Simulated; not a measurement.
# MnNbF6, r2SCAN: a self-consistent calculation at fixed positions

Program: an electronic-structure code (development build), plane waves with its own PAW datasets. The cell is strained, with displaced atoms. It was generated, and needn't be a real material.

## Input

Lengths are in Å, energies in eV and positions fractional. Keys for the starting density, mixing and convergence are left out.

```yaml
crystal:
  lattice:
    - [5.405633, 0.011592, 0.008376]
    - [-2.692777, 4.702939, -0.011371]
    - [0.000772, -3.146547, 4.821608]
  atoms:
    - { symbol: Mn, position: [0.511008, 0.01328, 0.520571] }
    - { symbol: Nb, position: [0.003326, 0.00882, 0.016215] }
    - { symbol: F, position: [0.330786, 0.46367, 0.237586] }
    - { symbol: F, position: [0.769023, 0.118008, 0.24682] }
    - { symbol: F, position: [0.146392, 0.928784, 0.264086] }
    - { symbol: F, position: [0.639446, 0.512102, 0.764706] }
    - { symbol: F, position: [0.233191, 0.911338, 0.777759] }
    - { symbol: F, position: [0.840384, 0.085627, 0.762064] }
kpoints:
  mp_grid: { grid: [4, 5, 4], shift: [0.5, 0.5, 0.5] }
magnetization:
  spin_polarized: false
scf:
  occupations: { method: cold, width: 0.2647 }
  lower_state_search: "off"
hamiltonian:
  pseudopotentials: { kind: paw }
  xc: r2scan
basis:
  ecutwfc: 500
```

## Result

- Free energy: -13329.4666 eV per cell, -1666.1833 eV per atom (its zero depends on the PAW datasets)
- Energy extrapolated to zero smearing: -13329.5084 eV per cell
- Valence electrons: 70
- k-points at the start of the run: 40
- Spin: not polarised

Electrons near each atom are the smooth valence density's integral over a sphere (radii in Å: Mn 1.40, Nb 1.40, F 0.96). The spheres may overlap, only waves up to 11 Å⁻¹ are summed, and the values aren't ionic charges.

| Atom | Electrons |
|---|---|
| Mn 1 | 14.18 |
| Nb 2 | 11.98 |
| F 3 | 6.78 |
| F 4 | 6.76 |
| F 5 | 6.76 |
| F 6 | 6.74 |
| F 7 | 6.77 |
| F 8 | 6.76 |

Long-wave Fourier components of the smooth valence density, as the integral over the cell of the density times exp(-iG·r), in electrons:

| h k l | d, Å | Re | Im |
|---|---|---|---|
| 0 0 1 | 4.817 | -0.94 | 0.63 |
| 0 1 -1 | 4.481 | 0.05 | -0.40 |
| 1 0 0 | 4.468 | -1.78 | 0.33 |
| 1 -1 0 | 4.446 | 0.34 | -0.15 |
| 0 1 0 | 3.939 | 28.3 | -3.77 |
| 1 0 -1 | 3.936 | 27.3 | 2.74 |
| 1 -1 1 | 3.935 | 27.2 | -1.76 |
| 0 1 -2 | 2.870 | 10.4 | 2.12 |
| 1 0 1 | 2.865 | 8.67 | -4.16 |
| 1 -1 -1 | 2.854 | 9.93 | 2.33 |
| 1 1 -1 | 2.720 | 4.81 | -1.18 |
| 1 -2 1 | 2.710 | 2.01 | -0.11 |
| 2 -1 0 | 2.703 | 0.83 | -1.93 |
| 1 -1 2 | 2.464 | -3.60 | 0.95 |

This state isn't known to be the ground state. Spin polarisation was switched off, and a magnetic state may lie much lower.
